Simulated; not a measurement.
# Li3Au, r2SCAN: a self-consistent calculation at fixed positions

Program: an electronic-structure code (development build), plane waves with its own PAW datasets. The cell is a known structure type with other elements put in, at an estimated volume. It was generated, and needn't be a real material.

## Input

Lengths are in Å, energies in eV and positions fractional. Keys for the starting density, mixing and convergence are left out.

```yaml
crystal:
  lattice:
    - [0.0, 3.177502, 3.177502]
    - [3.177502, 0.0, 3.177502]
    - [3.177502, 3.177502, 0.0]
  atoms:
    - { symbol: Li, position: [0.5, 0.5, 0.5] }
    - { symbol: Au, position: [0.0, 0.0, 0.0] }
    - { symbol: Li, position: [0.25, 0.25, 0.25] }
    - { symbol: Li, position: [0.75, 0.75, 0.75] }
kpoints:
  mp_grid: { grid: [5, 5, 5], shift: [0.0, 0.0, 0.0] }
magnetization:
  spin_polarized: false
scf:
  occupations: { method: fermi_dirac }
  lower_state_search: "off"
hamiltonian:
  pseudopotentials: { kind: paw }
  xc: r2scan
basis:
  ecutwfc: 500
```

## Result

- Free energy: -13780.4954 eV per cell, -3445.1239 eV per atom (its zero depends on the PAW datasets)
- Energy extrapolated to zero smearing: -13780.4777 eV per cell
- Valence electrons: 28
- k-points at the start of the run: 10
- Spin: not polarised

Electrons near each atom are the smooth valence density's integral over a sphere (radii in Å: Li 1.40, Au 1.40). The spheres may overlap, only waves up to 11 Å⁻¹ are summed, and the values aren't ionic charges.

| Atom | Electrons |
|---|---|
| Li 1 | 2.58 |
| Au 2 | 17.83 |
| Li 3 | 2.76 |
| Li 4 | 2.76 |

Long-wave Fourier components of the smooth valence density, as its integral over the cell times exp(-iG·r), in electrons:

| h k l | d, Å | Re | Im |
|---|---|---|---|
| 0 0 1 | 3.669 | 11.6 | 0.00 |
| 0 1 0 | 3.669 | 11.6 | 0.00 |
| 1 0 0 | 3.669 | 11.6 | 0.00 |
| 1 1 1 | 3.669 | 11.6 | 0.00 |
| 0 1 1 | 3.178 | 10.4 | 0.00 |
| 1 0 1 | 3.178 | 10.4 | 0.00 |
| 1 1 0 | 3.178 | 10.4 | 0.00 |
| 0 1 -1 | 2.247 | 13.1 | 0.00 |
| 1 0 -1 | 2.247 | 13.1 | 0.00 |
| 1 1 2 | 2.247 | 13.1 | 0.00 |
| 1 2 1 | 2.247 | 13.1 | 0.00 |
| 1 -1 0 | 2.247 | 13.1 | 0.00 |
| 2 1 1 | 2.247 | 13.1 | 0.00 |
| 0 1 2 | 1.916 | 5.05 | 0.00 |

This state isn't known to be the ground state.
